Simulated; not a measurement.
# Mg2S2O8, r2SCAN: a self-consistent calculation at fixed positions

Program: an electronic-structure code (development build), plane waves with its own PAW datasets. The cell is a slab in vacuum. It was generated, and needn't be a real material.

## Input

Lengths are in Å, energies in eV and positions fractional. Keys for the starting density, mixing and convergence are left out.

```yaml
crystal:
  lattice:
    - [4.774418, 0.0, 0.0]
    - [-1.915731, -4.405434, 0.0]
    - [0.0, 0.0, 18.62859]
  atoms:
    - { symbol: Mg, position: [0.000904, 0.005088, 0.296056] }
    - { symbol: Mg, position: [0.013818, 0.004145, 0.122266] }
    - { symbol: S, position: [0.630005, 0.376697, 0.210442] }
    - { symbol: S, position: [0.367798, 0.632115, 0.032565] }
    - { symbol: O, position: [0.764235, 0.264309, 0.276019] }
    - { symbol: O, position: [0.243475, 0.74791, 0.100093] }
    - { symbol: O, position: [0.269443, 0.751406, 0.317078] }
    - { symbol: O, position: [0.750475, 0.251655, 0.140402] }
    - { symbol: O, position: [0.772117, 0.718409, 0.206964] }
    - { symbol: O, position: [0.213925, 0.284459, 0.034531] }
    - { symbol: O, position: [0.728741, 0.785389, 0.033009] }
    - { symbol: O, position: [0.281512, 0.226801, 0.208142] }
kpoints:
  mp_grid: { grid: [4, 4, 1], shift: [0.0, 0.0, 0.0] }
magnetization:
  spin_polarized: false
scf:
  occupations: { method: cold, width: 0.0217 }
  lower_state_search: "off"
hamiltonian:
  pseudopotentials: { kind: paw }
  xc: r2scan
basis:
  ecutwfc: 500
```

## Result

- Free energy: -10208.1695 eV per cell, -850.6808 eV per atom (its zero depends on the PAW datasets)
- Energy extrapolated to zero smearing: -10208.1696 eV per cell
- Valence electrons: 80
- k-points at the start of the run: 10
- Spin: not polarised

Electrons near each atom are the smooth valence density's integral over a sphere (radii in Å: Mg 1.40, S 1.32, O 0.95). The spheres may overlap, only waves up to 11 Å⁻¹ are summed, and the values aren't ionic charges.

| Atom | Electrons |
|---|---|
| Mg 1 | 9.04 |
| Mg 2 | 9.51 |
| S 3 | 8.64 |
| S 4 | 7.55 |
| O 5 | 5.82 |
| O 6 | 5.80 |
| O 7 | 5.36 |
| O 8 | 5.77 |
| O 9 | 5.95 |
| O 10 | 5.83 |
| O 11 | 5.75 |
| O 12 | 5.93 |

Long-wave Fourier components of the smooth valence density, as its integral over the cell times exp(-iG·r), in electrons:

| h k l | d, Å | Re | Im |
|---|---|---|---|
| 0 0 1 | 18.629 | 31.5 | -56.5 |
| 0 0 2 | 9.314 | -15.4 | -24.7 |
| 0 0 3 | 6.210 | 3.83 | -0.35 |
| 0 0 4 | 4.657 | 6.47 | -16.1 |
| 0 1 0 | 4.405 | 10.2 | -0.18 |
| 1 0 0 | 4.378 | 11.3 | -0.79 |
| 0 1 1 | 4.287 | -3.00 | -8.05 |
| 0 1 -1 | 4.287 | 4.09 | 10.9 |
| 1 0 1 | 4.262 | 4.06 | -11.9 |
| 1 0 -1 | 4.262 | -1.25 | 8.35 |
| 1 -1 0 | 4.005 | 13.3 | 0.69 |
| 0 1 2 | 3.982 | -8.34 | 6.95 |
| 0 1 -2 | 3.982 | -2.89 | 9.96 |
| 1 0 2 | 3.962 | -3.63 | -10.4 |

This state isn't known to be the ground state.
